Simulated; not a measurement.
# O6Se2Ag6N2, a composed functional: a self-consistent calculation at fixed positions

Program: an electronic-structure code (development build), plane waves with its own PAW datasets. The cell is strained, with displaced atoms. It was generated, and needn't be a real material.

## Input

Lengths are in Å, energies in eV and positions fractional. Keys for the starting density, mixing and convergence are left out.

```yaml
crystal:
  lattice:
    - [4.333372, 2.367038, 3.691052]
    - [-4.380985, 2.428636, 3.704501]
    - [0.029539, -4.911158, 3.772196]
  atoms:
    - { symbol: O, position: [0.194548, 0.156874, 0.853112] }
    - { symbol: O, position: [0.836647, 0.179356, 0.138305] }
    - { symbol: O, position: [0.138595, 0.852237, 0.192136] }
    - { symbol: O, position: [0.345563, 0.632962, 0.692526] }
    - { symbol: O, position: [0.636381, 0.679899, 0.344253] }
    - { symbol: O, position: [0.690819, 0.335299, 0.637193] }
    - { symbol: Se, position: [0.969532, 0.009563, 0.008641] }
    - { symbol: Se, position: [0.497984, 0.518963, 0.500803] }
    - { symbol: Ag, position: [0.012336, 0.865181, 0.538921] }
    - { symbol: Ag, position: [0.527694, 0.995347, 0.85463] }
    - { symbol: Ag, position: [0.858168, 0.519204, 0.991495] }
    - { symbol: Ag, position: [0.985318, 0.348624, 0.46897] }
    - { symbol: Ag, position: [0.327317, 0.470285, 0.032164] }
    - { symbol: Ag, position: [0.516465, 0.013146, 0.340935] }
    - { symbol: "N", position: [0.846418, 0.853726, 0.864001] }
    - { symbol: "N", position: [0.345152, 0.356718, 0.364482] }
kpoints:
  mp_grid: { grid: [3, 3, 3], shift: [0.0, 0.0, 0.5] }
magnetization:
  spin_polarized: false
scf:
  occupations: { method: methfessel_paxton, width: 0.1632 }
  lower_state_search: "off"
hamiltonian:
  pseudopotentials: { kind: paw }
  xc: { exchange: { pbe: 0.4, rpw86: 0.6 }, correlation: pbe }
total_charge: 1
basis:
  ecutwfc: 420
```

## Result

- Free energy: -60878.7323 eV per cell, -3804.9208 eV per atom (its zero depends on the PAW datasets)
- Energy extrapolated to zero smearing: -60878.7260 eV per cell
- Valence electrons: 191
- k-points at the start of the run: 14
- Spin: not polarised

Electrons near each atom are the smooth valence density's integral over a sphere (radii in Å: O 0.95, Se 1.40, Ag 1.40, N 1.02). The spheres may overlap, only waves up to 11 Å⁻¹ are summed, and the values aren't ionic charges.

| Atom | Electrons |
|---|---|
| O 1 | 5.54 |
| O 2 | 5.90 |
| O 3 | 5.56 |
| O 4 | 5.74 |
| O 5 | 5.85 |
| O 6 | 5.60 |
| Se 7 | 17.67 |
| Se 8 | 17.76 |
| Ag 9 | 17.89 |
| Ag 10 | 17.92 |
| Ag 11 | 17.90 |
| Ag 12 | 17.98 |
| Ag 13 | 17.90 |
| Ag 14 | 17.86 |
| N 15 | 5.21 |
| N 16 | 4.97 |

Long-wave Fourier components of the smooth valence density, as its integral over the cell times exp(-iG·r), in electrons:

| h k l | d, Å | Re | Im |
|---|---|---|---|
| 0 1 0 | 6.222 | 1.62 | -3.08 |
| 0 0 1 | 6.173 | 1.85 | -3.39 |
| 1 0 0 | 6.152 | 2.31 | 5.59 |
| 1 0 1 | 4.502 | 6.68 | 2.28 |
| 0 1 1 | 4.494 | 2.19 | 1.10 |
| 1 1 0 | 4.393 | 4.51 | 5.50 |
| 1 -1 0 | 4.357 | 5.03 | 7.43 |
| 0 1 -1 | 4.279 | 11.8 | -5.00 |
| 1 0 -1 | 4.226 | 9.51 | -0.37 |
| 1 1 1 | 3.722 | -12.3 | 10.4 |
| 1 -1 1 | 3.577 | 6.20 | 4.20 |
| 1 -1 -1 | 3.542 | -3.66 | 0.80 |
| 1 1 -1 | 3.452 | -8.93 | 6.70 |
| 0 2 0 | 3.111 | 52.6 | 20.8 |

This state isn't known to be the ground state.
